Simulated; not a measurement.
# CaO2, r2SCAN: a self-consistent calculation at fixed positions

Program: an electronic-structure code (development build), plane waves with its own PAW datasets. The system is an isolated atom, molecule or cluster in a periodic box.

## Input

Lengths are in Å, energies in eV and positions fractional. Keys for the starting density, mixing and convergence are left out.

```yaml
crystal:
  lattice:
    - [11.586411, 0.0, 0.0]
    - [0.0, 11.586411, 0.0]
    - [0.0, 0.0, 11.586411]
  atoms:
    - { symbol: Ca, position: [0.5, 0.5, 0.5] }
    - { symbol: O, position: [0.504380977, 0.520777363, 0.302160645] }
    - { symbol: O, position: [0.5, 0.691037289, 0.5] }
kpoints:
  mp_grid: { grid: [1, 1, 1], shift: [0.0, 0.0, 0.0] }
magnetization:
  spin_polarized: true
scf:
  occupations: { method: gaussian, width: 0.0239 }
hamiltonian:
  pseudopotentials: { kind: paw }
  xc: r2scan
total_charge: -1
basis:
  ecutwfc: 500
```

## Result

- Free energy: -2955.5679 eV per cell, -985.1893 eV per atom (its zero depends on the PAW datasets)
- Energy extrapolated to zero smearing: -2955.5679 eV per cell
- Valence electrons: 23
- k-points at the start of the run: 1
- Spin: collinear
- Total spin moment of the cell: about 1.0 μB

Electrons near each atom are the smooth valence density's integral over a sphere (radii in Å: Ca 1.40, O 0.95). The spheres may overlap, only waves up to 11 Å⁻¹ are summed, and the values aren't ionic charges. The spin moments are the program's own, from other spheres that don't overlap.

| Atom | Electrons | Spin moment, μB |
|---|---|---|
| Ca 1 | 8.49 | -0.04 |
| O 2 | 5.35 | 0.81 |
| O 3 | 5.38 | 0.73 |

Long-wave Fourier components of the smooth valence density, as its integral over the cell times exp(-iG·r), in electrons:

| h k l | d, Å | Re | Im |
|---|---|---|---|
| 0 0 1 | 11.586 | -17.6 | -6.00 |
| 0 1 0 | 11.586 | -17.8 | 6.79 |
| 1 0 0 | 11.586 | -22.0 | 0.17 |
| 0 1 1 | 8.193 | 13.6 | -0.23 |
| 0 1 -1 | 8.193 | 12.0 | -12.0 |
| 1 0 1 | 8.193 | 17.1 | 5.79 |
| 1 0 -1 | 8.193 | 16.8 | -5.90 |
| 1 1 0 | 8.193 | 17.1 | -6.79 |
| 1 -1 0 | 8.193 | 17.1 | 6.45 |
| 1 1 1 | 6.689 | -13.2 | 0.30 |
| 1 1 -1 | 6.689 | -11.4 | 11.7 |
| 1 -1 1 | 6.689 | -11.8 | -11.6 |
| 1 -1 -1 | 6.689 | -12.9 | -0.16 |
| 0 0 2 | 5.793 | 9.10 | 3.47 |

This state isn't known to be the ground state.
